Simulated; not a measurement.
# Ga3Sb4, a composed functional: a self-consistent calculation at fixed positions

Program: an electronic-structure code (development build), plane waves with its own PAW datasets. The cell is a crystal's, with a point defect. It was generated, and needn't be a real material.

## Input

Lengths are in Å, energies in eV and positions fractional. Keys for the starting density, mixing and convergence are left out.

```yaml
crystal:
  lattice:
    - [-3.060608, -0.002007, 3.075309]
    - [3.095346, -6.294787, 3.114061]
    - [3.089864, 6.28529, 3.100549]
  atoms:
    - { symbol: Ga, position: [0.982534, 0.496881, 0.509113] }
    - { symbol: Ga, position: [0.518249, 0.024652, 0.524428] }
    - { symbol: Ga, position: [0.472851, 0.507756, 0.006413] }
    - { symbol: Sb, position: [0.960731, 0.130011, 0.378017] }
    - { symbol: Sb, position: [0.984962, 0.654061, 0.899574] }
    - { symbol: Sb, position: [0.446847, 0.143053, 0.894049] }
    - { symbol: Sb, position: [0.486379, 0.654683, 0.360423] }
kpoints:
  mp_grid: { grid: [4, 3, 3], shift: [0.0, 0.0, 0.0] }
magnetization:
  spin_polarized: false
scf:
  occupations: { method: methfessel_paxton, width: 0.0308 }
  lower_state_search: "off"
hamiltonian:
  pseudopotentials: { kind: paw }
  xc: { exchange: { rpw86: 0.41, b88: 0.59 }, correlation: pbesol }
basis:
  ecutwfc: 420
```

## Result

- Free energy: -37528.2082 eV per cell, -5361.1726 eV per atom (its zero depends on the PAW datasets)
- Energy extrapolated to zero smearing: -37528.2079 eV per cell
- Valence electrons: 99
- k-points at the start of the run: 19
- Spin: not polarised

Electrons near each atom are the smooth valence density's integral over a sphere (radii in Å: Ga 1.40, Sb 1.40). The spheres may overlap, only waves up to 11 Å⁻¹ are summed, and the values aren't ionic charges.

| Atom | Electrons |
|---|---|
| Ga 1 | 11.88 |
| Ga 2 | 12.08 |
| Ga 3 | 12.14 |
| Sb 4 | 13.10 |
| Sb 5 | 13.02 |
| Sb 6 | 12.99 |
| Sb 7 | 13.13 |

Long-wave Fourier components of the smooth valence density, as its integral over the cell times exp(-iG·r), in electrons:

| h k l | d, Å | Re | Im |
|---|---|---|---|
| 0 1 0 | 7.200 | -9.74 | 0.35 |
| 0 0 1 | 7.186 | -8.67 | -1.38 |
| 0 1 -1 | 6.290 | -14.7 | 1.53 |
| 0 1 1 | 4.384 | -9.85 | 4.40 |
| 1 0 0 | 4.339 | -10.2 | -0.27 |
| 0 2 -1 | 3.786 | -9.14 | -1.75 |
| 0 1 -2 | 3.780 | -7.87 | -3.26 |
| 1 1 0 | 3.724 | -9.72 | 2.40 |
| 1 0 1 | 3.720 | -7.70 | -6.58 |
| 1 -1 0 | 3.709 | -8.56 | 0.18 |
| 1 0 -1 | 3.709 | -12.2 | -7.55 |
| 0 2 0 | 3.600 | 19.0 | -42.5 |
| 0 0 2 | 3.593 | 33.2 | 34.6 |
| 1 1 -1 | 3.573 | 24.9 | 41.6 |

This state isn't known to be the ground state.
